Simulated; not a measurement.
# Ga4Eu2, PBE: a self-consistent calculation at fixed positions

Program: an electronic-structure code (development build), plane waves with its own PAW datasets. The cell is strained, with displaced atoms. It was generated, and needn't be a real material.

## Input

Lengths are in Å, energies in eV and positions fractional. Keys for the starting density, mixing and convergence are left out.

```yaml
crystal:
  lattice:
    - [2.208136, 3.825017, -4.571841]
    - [-2.300257, 3.887497, 0.007737]
    - [2.254705, 3.870491, 4.632081]
  atoms:
    - { symbol: Ga, position: [0.412622, 0.344398, 0.91154] }
    - { symbol: Ga, position: [0.926156, 0.340274, 0.40534] }
    - { symbol: Ga, position: [0.114763, 0.645589, 0.58838] }
    - { symbol: Ga, position: [0.573201, 0.690495, 0.07917] }
    - { symbol: Eu, position: [0.009845, 0.027765, 0.979693] }
    - { symbol: Eu, position: [0.512216, 0.98618, 0.504238] }
kpoints:
  mp_grid: { grid: [3, 5, 3], shift: [0.5, 0.5, 0.5] }
magnetization:
  spin_polarized: false
scf:
  occupations: { method: fermi_dirac }
  lower_state_search: "off"
hamiltonian:
  pseudopotentials: { kind: paw }
  xc: pbe
basis:
  ecutwfc: 420
```

## Result

- Free energy: -32654.5340 eV per cell, -5442.4223 eV per atom (its zero depends on the PAW datasets)
- Energy extrapolated to zero smearing: -32653.6024 eV per cell
- Valence electrons: 86
- k-points at the start of the run: 23
- Spin: not polarised

Electrons near each atom are the smooth valence density's integral over a sphere (radii in Å: Ga 1.40, Eu 1.40). The spheres may overlap, only waves up to 11 Å⁻¹ are summed, and the values aren't ionic charges.

| Atom | Electrons |
|---|---|
| Ga 1 | 12.05 |
| Ga 2 | 11.91 |
| Ga 3 | 12.02 |
| Ga 4 | 11.98 |
| Eu 5 | 14.59 |
| Eu 6 | 14.58 |

Long-wave Fourier components of the smooth valence density, as its integral over the cell times exp(-iG·r), in electrons:

| h k l | d, Å | Re | Im |
|---|---|---|---|
| 0 0 1 | 5.973 | 0.47 | 2.40 |
| 1 0 0 | 5.893 | -1.19 | -3.20 |
| 1 0 -1 | 4.602 | -18.0 | -0.18 |
| 0 1 1 | 4.060 | 1.69 | -1.31 |
| 1 1 0 | 4.048 | -1.17 | -2.87 |
| 0 1 0 | 3.940 | 1.74 | -0.49 |
| 1 0 1 | 3.880 | 4.55 | -0.34 |
| 1 1 1 | 3.867 | 1.56 | -0.37 |
| 1 1 -1 | 2.998 | 37.4 | -4.94 |
| 1 -1 -1 | 2.987 | 37.5 | -2.48 |
| 0 0 2 | 2.986 | 35.1 | 2.72 |
| 0 1 2 | 2.975 | 38.0 | 1.37 |
| 2 0 0 | 2.946 | 34.8 | -3.47 |
| 2 1 0 | 2.946 | 37.0 | -5.64 |

This state isn't known to be the ground state.
